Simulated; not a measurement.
# Cu4Sn5Sm2, r2SCAN: a self-consistent calculation at fixed positions

Program: an electronic-structure code (development build), plane waves with its own PAW datasets. The cell is a slab in vacuum. It was generated, and needn't be a real material.

## Input

Lengths are in Å, energies in eV and positions fractional. Keys for the starting density, mixing and convergence are left out.

```yaml
crystal:
  lattice:
    - [13.047034, 0.0, 0.0]
    - [0.665616, 4.448557, 0.0]
    - [0.0, 0.0, 20.42885038]
  atoms:
    - { symbol: Cu, position: [0.119529, 0.45323, 0.41607824] }
    - { symbol: Sn, position: [0.755907, 0.174872, 0.57079133] }
    - { symbol: Cu, position: [0.945703, 0.564058, 0.44442965] }
    - { symbol: Sm, position: [0.662187, 0.709282, 0.48083384] }
    - { symbol: Sm, position: [0.042759, 0.997742, 0.54789554] }
    - { symbol: Sn, position: [0.442073, 0.288969, 0.50663784] }
    - { symbol: Sn, position: [0.481286, 0.826583, 0.58392177] }
    - { symbol: Sn, position: [0.245331, 0.409165, 0.52357023] }
    - { symbol: Sn, position: [0.207808, 0.883128, 0.42287532] }
    - { symbol: Cu, position: [0.850702, 0.092675, 0.47149163] }
    - { symbol: Cu, position: [0.854521, 0.636521, 0.56340928] }
kpoints:
  mp_grid: { grid: [2, 4, 1], shift: [0.5, 0.0, 0.0] }
magnetization:
  spin_polarized: false
scf:
  occupations: { method: gaussian, width: 0.0239 }
  lower_state_search: "off"
hamiltonian:
  pseudopotentials: { kind: paw }
  xc: r2scan
efield:
  axis: 3
  dipole_correction: true
  amplitude: 0.05
basis:
  ecutwfc: 500
```

## Result

- Free energy: -73218.1890 eV per cell, -6656.1990 eV per atom (its zero depends on the PAW datasets)
- Energy extrapolated to zero smearing: -73218.1868 eV per cell
- Valence electrons: 178
- k-points at the start of the run: 4
- Spin: not polarised

Electrons near each atom are the smooth valence density's integral over a sphere (radii in Å: Cu 1.40, Sn 1.40, Sm 1.40). The spheres may overlap, only waves up to 11 Å⁻¹ are summed, and the values aren't ionic charges.

| Atom | Electrons |
|---|---|
| Cu 1 | 18.54 |
| Sn 2 | 12.40 |
| Cu 3 | 18.33 |
| Sm 4 | 13.69 |
| Sm 5 | 13.63 |
| Sn 6 | 12.39 |
| Sn 7 | 12.24 |
| Sn 8 | 12.32 |
| Sn 9 | 12.27 |
| Cu 10 | 18.53 |
| Cu 11 | 18.45 |

Long-wave Fourier components of the smooth valence density, as the integral over the cell of the density times exp(-iG·r), in electrons:

| h k l | d, Å | Re | Im |
|---|---|---|---|
| 0 0 1 | 20.429 | -165 | -0.18 |
| 1 0 0 | 12.903 | 38.9 | 12.9 |
| 1 0 1 | 10.909 | -49.0 | -27.3 |
| 1 0 -1 | 10.909 | -22.0 | 0.41 |
| 0 0 2 | 10.214 | 129 | 0.50 |
| 1 0 2 | 8.009 | 48.0 | 38.1 |
| 1 0 -2 | 8.009 | 4.19 | -8.72 |
| 0 0 3 | 6.810 | -79.9 | -0.93 |
| 2 0 0 | 6.452 | -3.38 | 13.9 |
| 2 0 1 | 6.152 | -9.54 | -12.6 |
| 2 0 -1 | 6.152 | 16.3 | -16.6 |
| 1 0 3 | 6.022 | -34.5 | -41.5 |
| 1 0 -3 | 6.022 | 9.65 | 10.7 |
| 2 0 2 | 5.455 | 18.0 | 13.6 |

This state isn't known to be the ground state. Spin polarisation was switched off, and a magnetic state may lie much lower.
